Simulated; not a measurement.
# Se4I4As4, PBE: a self-consistent calculation at fixed positions

Program: an electronic-structure code (development build), plane waves with its own PAW datasets. The cell is strained, with displaced atoms. It was generated, and needn't be a real material.

## Input

Lengths are in Å, energies in eV and positions fractional. Keys for the starting density, mixing and convergence are left out.

```yaml
crystal:
  lattice:
    - [9.013327, -0.06858, -0.259031]
    - [-0.032501, 4.364238, -0.046645]
    - [-0.958559, -0.103478, 9.992331]
  atoms:
    - { symbol: Se, position: [0.106339, 0.094036, 0.196004] }
    - { symbol: Se, position: [0.425652, 0.540383, 0.297495] }
    - { symbol: Se, position: [0.908744, 0.990326, 0.839032] }
    - { symbol: Se, position: [0.582161, 0.471985, 0.703211] }
    - { symbol: I, position: [0.277222, 0.500381, 0.922096] }
    - { symbol: I, position: [0.228479, 0.963187, 0.576024] }
    - { symbol: I, position: [0.752718, 0.503075, 0.062299] }
    - { symbol: I, position: [0.755043, 0.972833, 0.421101] }
    - { symbol: As, position: [0.35054, 0.08314, 0.15287] }
    - { symbol: As, position: [0.15252, 0.635122, 0.373129] }
    - { symbol: As, position: [0.616582, 0.839364, 0.878256] }
    - { symbol: As, position: [0.854516, 0.302759, 0.662794] }
kpoints:
  mp_grid: { grid: [2, 4, 2], shift: [0.0, 0.0, 0.0] }
magnetization:
  spin_polarized: false
scf:
  occupations: { method: fermi_dirac }
  lower_state_search: "off"
hamiltonian:
  pseudopotentials: { kind: paw }
  xc: pbe
basis:
  ecutwfc: 420
```

## Result

- Free energy: -71352.7903 eV per cell, -5946.0659 eV per atom (its zero depends on the PAW datasets)
- Energy extrapolated to zero smearing: -71352.7824 eV per cell
- Valence electrons: 192
- k-points at the start of the run: 12
- Spin: not polarised

Electrons near each atom are the smooth valence density's integral over a sphere (radii in Å: Se 1.40, I 1.40, As 1.40). The spheres may overlap, only waves up to 11 Å⁻¹ are summed, and the values aren't ionic charges.

| Atom | Electrons |
|---|---|
| Se 1 | 14.98 |
| Se 2 | 14.86 |
| Se 3 | 14.96 |
| Se 4 | 14.95 |
| I 5 | 15.01 |
| I 6 | 15.11 |
| I 7 | 15.08 |
| I 8 | 15.01 |
| As 9 | 13.88 |
| As 10 | 13.75 |
| As 11 | 13.80 |
| As 12 | 13.84 |

Long-wave Fourier components of the smooth valence density, as its integral over the cell times exp(-iG·r), in electrons:

| h k l | d, Å | Re | Im |
|---|---|---|---|
| 0 0 1 | 9.959 | 5.99 | -0.08 |
| 1 0 0 | 8.946 | -3.98 | -2.39 |
| 1 0 -1 | 7.109 | 26.2 | 3.85 |
| 1 0 1 | 6.279 | -41.4 | 4.48 |
| 0 0 2 | 4.979 | -16.0 | 8.01 |
| 1 0 -2 | 4.601 | 10.2 | 5.87 |
| 2 0 0 | 4.473 | -37.7 | 0.51 |
| 0 1 0 | 4.363 | 2.73 | 1.82 |
| 2 0 -1 | 4.284 | 4.13 | 4.04 |
| 1 0 2 | 4.138 | -0.05 | 2.20 |
| 0 1 -1 | 4.029 | -10.7 | -0.45 |
| 0 1 1 | 3.964 | -7.18 | -5.52 |
| 1 -1 0 | 3.949 | 24.3 | 9.86 |
| 2 0 1 | 3.903 | 0.97 | 12.5 |

This state isn't known to be the ground state.
